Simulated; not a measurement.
# Si2Cr2, a composed functional: a self-consistent calculation at fixed positions

Program: an electronic-structure code (development build), plane waves with its own PAW datasets. The cell is a crystal's, with a point defect. It was generated, and needn't be a real material.

## Input

Lengths are in Å, energies in eV and positions fractional. Keys for the starting density, mixing and convergence are left out.

```yaml
crystal:
  lattice:
    - [0.011352, 4.034613, 0.041424]
    - [3.983994, 0.011352, 0.040603]
    - [1.942368, 1.96656, -5.432932]
  atoms:
    - { symbol: Si, position: [0.454303, 0.393378, 0.191275] }
    - { symbol: Si, position: [0.623478, 0.562461, 0.78553] }
    - { symbol: Cr, position: [0.734103, 0.237608, 0.4931] }
    - { symbol: Cr, position: [0.26503, 0.717175, 0.475278] }
kpoints:
  mp_grid: { grid: [5, 5, 4], shift: [0.5, 0.0, 0.5] }
magnetization:
  spin_polarized: false
scf:
  occupations: { method: gaussian, width: 0.086 }
  lower_state_search: "off"
hamiltonian:
  pseudopotentials: { kind: paw }
  xc: { exchange: pbe, correlation: pbe }
basis:
  ecutwfc: 420
```

## Result

- Free energy: -8023.2714 eV per cell, -2005.8178 eV per atom (its zero depends on the PAW datasets)
- Energy extrapolated to zero smearing: -8023.2596 eV per cell
- Valence electrons: 36
- k-points at the start of the run: 50
- Spin: not polarised

Electrons near each atom are the smooth valence density's integral over a sphere (radii in Å: Si 1.40, Cr 1.40). The spheres may overlap, only waves up to 11 Å⁻¹ are summed, and the values aren't ionic charges.

| Atom | Electrons |
|---|---|
| Si 1 | 3.47 |
| Si 2 | 3.38 |
| Cr 3 | 13.22 |
| Cr 4 | 13.17 |

Long-wave Fourier components of the smooth valence density, as the integral over the cell of the density times exp(-iG·r), in electrons:

| h k l | d, Å | Re | Im |
|---|---|---|---|
| 0 0 1 | 5.472 | -22.6 | -2.29 |
| 1 0 0 | 3.810 | -5.08 | 0.75 |
| 0 1 0 | 3.768 | -4.35 | -0.62 |
| 1 0 1 | 3.760 | -1.55 | 0.55 |
| 0 1 1 | 3.719 | 0.14 | 0.13 |
| 1 1 1 | 2.842 | -15.5 | -4.43 |
| 1 -1 0 | 2.827 | -15.8 | 1.74 |
| 0 0 2 | 2.736 | 15.7 | 3.24 |
| 1 0 -1 | 2.734 | 3.12 | -0.48 |
| 0 1 -1 | 2.718 | 0.64 | 0.02 |
| 1 0 2 | 2.679 | 0.91 | -0.09 |
| 0 1 2 | 2.664 | -2.21 | -0.82 |
| 1 1 0 | 2.552 | 17.0 | 2.35 |
| 1 -1 -1 | 2.511 | 15.7 | -3.89 |

This state isn't known to be the ground state. Spin polarisation was switched off, and a magnetic state may lie much lower.
